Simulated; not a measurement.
# Co2Sn2Ag4S8, a composed functional: a self-consistent calculation at fixed positions

Program: an electronic-structure code (development build), plane waves with its own PAW datasets. The cell is a slab in vacuum. It was generated, and needn't be a real material.

## Input

Lengths are in Å, energies in eV and positions fractional. Keys for the starting density, mixing and convergence are left out.

```yaml
crystal:
  lattice:
    - [5.671944, 0.0, 0.0]
    - [2.838778, 6.10018, 0.0]
    - [0.0, 0.0, 18.686417]
  atoms:
    - { symbol: Co, position: [0.902455, 0.113204, 0.037132] }
    - { symbol: Co, position: [0.748508, 0.498691, 0.322989] }
    - { symbol: Sn, position: [0.381254, 0.26478, 0.177821] }
    - { symbol: Sn, position: [0.113243, 0.749309, 0.45071] }
    - { symbol: Ag, position: [0.616418, 0.694709, 0.110207] }
    - { symbol: Ag, position: [0.459463, 0.10781, 0.38416] }
    - { symbol: Ag, position: [0.064615, 0.884378, 0.249658] }
    - { symbol: Ag, position: [0.871245, 0.323255, 0.50651] }
    - { symbol: S, position: [0.265326, 0.954021, 0.157323] }
    - { symbol: S, position: [0.024392, 0.422174, 0.415362] }
    - { symbol: S, position: [0.945901, 0.612801, 0.210917] }
    - { symbol: S, position: [0.741203, 7.1e-05, 0.470978] }
    - { symbol: S, position: [0.889133, 0.744156, 0.010023] }
    - { symbol: S, position: [0.642634, 0.21233, 0.281024] }
    - { symbol: S, position: [0.57184, 0.395184, 0.06888] }
    - { symbol: S, position: [0.370483, 0.827265, 0.345336] }
kpoints:
  mp_grid: { grid: [4, 3, 1], shift: [0.0, 0.5, 0.0] }
magnetization:
  spin_polarized: false
scf:
  occupations: { method: fermi_dirac }
  lower_state_search: "off"
hamiltonian:
  pseudopotentials: { kind: paw }
  xc: { exchange: { rpw86: 0.66, b88: 0.34 }, correlation: pbe }
basis:
  ecutwfc: 420
```

## Result

- Free energy: -60223.5906 eV per cell, -3763.9744 eV per atom (its zero depends on the PAW datasets)
- Energy extrapolated to zero smearing: -60223.2705 eV per cell
- Valence electrons: 186
- k-points at the start of the run: 7
- Spin: not polarised

Electrons near each atom are the smooth valence density's integral over a sphere (radii in Å: Co 1.39, Sn 1.40, Ag 1.40, S 1.32). The spheres may overlap, only waves up to 11 Å⁻¹ are summed, and the values aren't ionic charges.

| Atom | Electrons |
|---|---|
| Co 1 | 16.19 |
| Co 2 | 16.39 |
| Sn 3 | 12.24 |
| Sn 4 | 12.47 |
| Ag 5 | 18.35 |
| Ag 6 | 18.44 |
| Ag 7 | 18.37 |
| Ag 8 | 18.12 |
| S 9 | 5.57 |
| S 10 | 5.60 |
| S 11 | 5.31 |
| S 12 | 5.75 |
| S 13 | 5.02 |
| S 14 | 5.44 |
| S 15 | 5.43 |
| S 16 | 5.45 |

Long-wave Fourier components of the smooth valence density, as its integral over the cell times exp(-iG·r), in electrons:

| h k l | d, Å | Re | Im |
|---|---|---|---|
| 0 0 1 | 18.686 | -15.8 | -106 |
| 0 0 2 | 9.343 | 15.4 | 3.22 |
| 0 0 3 | 6.229 | -5.63 | -31.3 |
| 0 1 0 | 6.100 | 8.58 | -4.80 |
| 0 1 1 | 5.799 | 13.0 | 7.15 |
| 0 1 -1 | 5.799 | -0.04 | 19.3 |
| 1 1 0 | 5.144 | 13.5 | -13.7 |
| 1 0 0 | 5.142 | 12.2 | 27.1 |
| 0 1 2 | 5.108 | 5.76 | -12.1 |
| 0 1 -2 | 5.108 | -4.84 | -18.1 |
| 1 1 1 | 4.960 | 4.07 | -0.82 |
| 1 1 -1 | 4.960 | 12.7 | 1.91 |
| 1 0 1 | 4.958 | -5.04 | 11.4 |
| 1 0 -1 | 4.958 | -12.7 | -1.51 |

This state isn't known to be the ground state.
